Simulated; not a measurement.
# F6FeNb, PBE +U: a self-consistent calculation at fixed positions

Program: an electronic-structure code (development build), plane waves with its own PAW datasets. The cell is strained, with displaced atoms. It was generated, and needn't be a real material.

## Input

Lengths are in Å, energies in eV and positions fractional. Keys for the starting density, mixing and convergence are left out.

```yaml
crystal:
  lattice:
    - [2.725964, 4.7771, 0.059429]
    - [-2.743064, 4.786973, 0.031866]
    - [0.029794, -3.14195, 4.692292]
  atoms:
    - { symbol: F, position: [0.350435, 0.171724, 0.261538] }
    - { symbol: F, position: [0.719195, 0.352512, 0.251569] }
    - { symbol: F, position: [0.169727, 0.728038, 0.242145] }
    - { symbol: F, position: [0.644835, 0.824778, 0.726474] }
    - { symbol: F, position: [0.264181, 0.639069, 0.754838] }
    - { symbol: F, position: [0.830339, 0.263793, 0.727558] }
    - { symbol: Fe, position: [0.978795, 0.999432, 0.972403] }
    - { symbol: Nb, position: [0.493728, 0.510113, 0.500856] }
kpoints:
  mp_grid: { grid: [4, 4, 4], shift: [0.0, 0.5, 0.0] }
magnetization:
  spin_polarized: true
scf:
  occupations: { method: fermi_dirac }
hamiltonian:
  pseudopotentials: { kind: paw }
  xc: pbe
  hubbard:
    projectors: all-electron-ortho-atomic
    sites: [{ species: Fe, l: d, u_eff: 5.94 }]
basis:
  ecutwfc: 420
```

## Result

- Free energy: -13885.9705 eV per cell, -1735.7463 eV per atom (its zero depends on the PAW datasets)
- Energy extrapolated to zero smearing: -13885.8904 eV per cell
- Valence electrons: 71
- k-points at the start of the run: 32
- Spin: collinear
- Total spin moment of the cell: about 3.0 μB

Electrons near each atom are the smooth valence density's integral over a sphere (radii in Å: F 0.96, Fe 1.40, Nb 1.40). The spheres may overlap, only waves up to 11 Å⁻¹ are summed, and the values aren't ionic charges. The spin moments are the program's own, from other spheres that don't overlap.

| Atom | Electrons | Spin moment, μB |
|---|---|---|
| F 1 | 6.72 | 0.00 |
| F 2 | 6.77 | 0.00 |
| F 3 | 6.74 | 0.00 |
| F 4 | 6.77 | 0.00 |
| F 5 | 6.75 | 0.01 |
| F 6 | 6.76 | 0.00 |
| Fe 7 | 15.00 | 3.47 |
| Nb 8 | 12.07 | -0.44 |

Eigenvalues of the Hubbard occupation matrices (spin up; spin down):

- Fe 7 3d: 0.99 0.99 1.00 1.00 1.00; 0.02 0.03 0.06 0.07 1.00

Long-wave Fourier components of the smooth valence density, as its integral over the cell times exp(-iG·r), in electrons:

| h k l | d, Å | Re | Im |
|---|---|---|---|
| 0 0 1 | 4.722 | 1.95 | 2.19 |
| 1 0 0 | 4.520 | 0.70 | 1.13 |
| 0 1 0 | 4.509 | 0.71 | 0.42 |
| 1 1 -1 | 4.504 | 2.06 | 0.86 |
| 1 1 0 | 3.999 | 29.4 | 2.31 |
| 0 1 -1 | 3.946 | 28.4 | -1.58 |
| 1 0 -1 | 3.906 | 29.6 | -2.28 |
| 1 0 1 | 2.862 | 10.0 | 2.56 |
| 0 1 1 | 2.841 | 9.27 | 2.24 |
| 1 1 -2 | 2.820 | 10.5 | -2.64 |
| 1 2 -1 | 2.758 | 3.49 | -0.06 |
| 2 1 -1 | 2.749 | 3.32 | -0.61 |
| 1 -1 0 | 2.734 | 4.38 | 2.10 |
| 1 1 1 | 2.458 | 7.19 | 3.74 |

This state isn't known to be the ground state.
